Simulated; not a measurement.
# O12Co2Re2Sr4, PBE: a self-consistent calculation at fixed positions

Program: an electronic-structure code (development build), plane waves with its own PAW datasets. The cell is a slab in vacuum. It was generated, and needn't be a real material.

## Input

Lengths are in Å, energies in eV and positions fractional. Keys for the starting density, mixing and convergence are left out.

```yaml
crystal:
  lattice:
    - [5.499269, 0.0, 0.0]
    - [2.763296, 4.808473, 0.0]
    - [0.0, 0.0, 16.667424]
  atoms:
    - { symbol: O, position: [0.148096, 0.135883, 0.092212] }
    - { symbol: O, position: [0.846235, 0.811865, 0.35738] }
    - { symbol: O, position: [0.616282, 0.172963, 0.118761] }
    - { symbol: O, position: [0.285935, 0.800649, 0.376983] }
    - { symbol: O, position: [0.424755, 0.458895, 0.249442] }
    - { symbol: O, position: [0.069455, 0.128607, 0.512326] }
    - { symbol: O, position: [0.95275, 0.431898, 0.224436] }
    - { symbol: O, position: [0.577591, 0.124753, 0.501411] }
    - { symbol: Co, position: [0.983743, 0.934374, 0.024254] }
    - { symbol: Co, position: [0.604671, 0.629697, 0.300819] }
    - { symbol: Re, position: [0.282392, 0.269153, 0.172063] }
    - { symbol: Re, position: [0.968643, 0.933872, 0.438186] }
    - { symbol: Sr, position: [0.945865, 0.954121, 0.239944] }
    - { symbol: Sr, position: [0.63702, 0.585252, 0.499932] }
    - { symbol: Sr, position: [0.638343, 0.598505, 0.097957] }
    - { symbol: Sr, position: [0.310127, 0.285686, 0.380953] }
    - { symbol: O, position: [0.15287, 0.621492, 0.105676] }
    - { symbol: O, position: [0.764168, 0.295678, 0.368764] }
    - { symbol: O, position: [0.452283, 0.962882, 0.235865] }
    - { symbol: O, position: [0.126573, 0.634602, 0.498909] }
kpoints:
  mp_grid: { grid: [4, 4, 1], shift: [0.5, 0.0, 0.0] }
magnetization:
  spin_polarized: false
scf:
  occupations: { method: fermi_dirac }
  lower_state_search: "off"
hamiltonian:
  pseudopotentials: { kind: paw }
  xc: pbe
basis:
  ecutwfc: 420
```

## Result

- Free energy: -52978.3246 eV per cell, -2648.9162 eV per atom (its zero depends on the PAW datasets)
- Energy extrapolated to zero smearing: -52978.0783 eV per cell
- Valence electrons: 176
- k-points at the start of the run: 8
- Spin: not polarised

Electrons near each atom are the smooth valence density's integral over a sphere (radii in Å: O 0.95, Co 1.39, Re 1.40, Sr 1.40). The spheres may overlap, only waves up to 11 Å⁻¹ are summed, and the values aren't ionic charges.

| Atom | Electrons |
|---|---|
| O 1 | 5.71 |
| O 2 | 5.85 |
| O 3 | 5.73 |
| O 4 | 5.81 |
| O 5 | 5.72 |
| O 6 | 5.65 |
| O 7 | 5.81 |
| O 8 | 5.57 |
| Co 9 | 16.19 |
| Co 10 | 17.21 |
| Re 11 | 15.09 |
| Re 12 | 15.16 |
| Sr 13 | 8.14 |
| Sr 14 | 8.03 |
| Sr 15 | 8.02 |
| Sr 16 | 8.14 |
| O 17 | 5.65 |
| O 18 | 5.71 |
| O 19 | 5.81 |
| O 20 | 5.77 |

Long-wave Fourier components of the smooth valence density, as its integral over the cell times exp(-iG·r), in electrons:

| h k l | d, Å | Re | Im |
|---|---|---|---|
| 0 0 1 | 16.667 | -18.0 | -100 |
| 0 0 2 | 8.334 | 11.2 | -1.00 |
| 0 0 3 | 5.556 | -11.2 | -21.4 |
| 0 1 0 | 4.809 | 9.56 | 6.18 |
| 1 1 0 | 4.780 | 18.1 | 5.17 |
| 1 0 0 | 4.768 | 10.6 | 1.20 |
| 0 1 1 | 4.620 | 6.38 | -0.64 |
| 0 1 -1 | 4.620 | 3.96 | -10.6 |
| 1 1 1 | 4.595 | -5.70 | 3.70 |
| 1 1 -1 | 4.595 | -0.41 | 4.37 |
| 1 0 1 | 4.584 | 7.21 | -1.23 |
| 1 0 -1 | 4.584 | 7.64 | -14.9 |
| 0 0 4 | 4.167 | 14.7 | -9.87 |
| 0 1 2 | 4.165 | 6.70 | 5.65 |

This state isn't known to be the ground state.
